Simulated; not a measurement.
# O6NdBa2Re, PBE: a self-consistent calculation at fixed positions

Program: an electronic-structure code (development build), plane waves with its own PAW datasets. The cell is a slab in vacuum. It was generated, and needn't be a real material.

## Input

Lengths are in Å, energies in eV and positions fractional. Keys for the starting density, mixing and convergence are left out.

```yaml
crystal:
  lattice:
    - [5.98859, 0.0, 0.0]
    - [-2.793583, -5.120025, 0.0]
    - [0.0, 0.0, 13.052502]
  atoms:
    - { symbol: O, position: [0.956864, 0.048017, 0.236364] }
    - { symbol: O, position: [0.290516, 0.215986, 0.046796] }
    - { symbol: O, position: [0.289376, 0.708583, 0.046838] }
    - { symbol: O, position: [0.955577, 0.554343, 0.239316] }
    - { symbol: O, position: [0.455772, 0.040574, 0.239174] }
    - { symbol: O, position: [0.785779, 0.704886, 0.046611] }
    - { symbol: Nd, position: [0.797487, 0.218997, 0.334121] }
    - { symbol: Ba, position: [0.463859, 0.544053, 0.241604] }
    - { symbol: Ba, position: [0.787555, 0.204137, 0.051836] }
    - { symbol: Re, position: [0.124763, 0.877602, 0.145899] }
kpoints:
  mp_grid: { grid: [4, 4, 1], shift: [0.0, 0.0, 0.0] }
magnetization:
  spin_polarized: false
scf:
  occupations: { method: fermi_dirac }
  lower_state_search: "off"
hamiltonian:
  pseudopotentials: { kind: paw }
  xc: pbe
basis:
  ecutwfc: 420
```

## Result

- Free energy: -33504.5153 eV per cell, -3350.4515 eV per atom (its zero depends on the PAW datasets)
- Energy extrapolated to zero smearing: -33504.0996 eV per cell
- Valence electrons: 85
- k-points at the start of the run: 10
- Spin: not polarised

Electrons near each atom are the smooth valence density's integral over a sphere (radii in Å: O 0.95, Nd 1.40, Ba 1.40, Re 1.40). The spheres may overlap, only waves up to 11 Å⁻¹ are summed, and the values aren't ionic charges.

| Atom | Electrons |
|---|---|
| O 1 | 5.68 |
| O 2 | 5.44 |
| O 3 | 5.44 |
| O 4 | 5.68 |
| O 5 | 5.64 |
| O 6 | 5.44 |
| Nd 7 | 11.90 |
| Ba 8 | 7.33 |
| Ba 9 | 7.31 |
| Re 10 | 13.41 |

Long-wave Fourier components of the smooth valence density, as its integral over the cell times exp(-iG·r), in electrons:

| h k l | d, Å | Re | Im |
|---|---|---|---|
| 0 0 1 | 13.053 | 30.0 | -58.1 |
| 0 0 2 | 6.526 | -13.2 | -19.9 |
| 1 0 0 | 5.257 | 10.3 | 2.57 |
| 0 1 0 | 5.120 | 9.58 | -2.19 |
| 1 -1 0 | 5.080 | -8.27 | -6.07 |
| 1 0 1 | 4.876 | 5.93 | -17.2 |
| 1 0 -1 | 4.876 | 0.98 | -0.82 |
| 0 1 1 | 4.766 | 1.83 | 1.45 |
| 0 1 -1 | 4.766 | 6.13 | 16.7 |
| 1 -1 1 | 4.734 | -0.32 | -1.68 |
| 1 -1 -1 | 4.734 | 8.94 | -15.6 |
| 0 0 3 | 4.351 | 8.68 | 0.03 |
| 1 0 2 | 4.094 | -17.1 | -7.70 |
| 1 0 -2 | 4.094 | 10.7 | 2.29 |

This state isn't known to be the ground state.
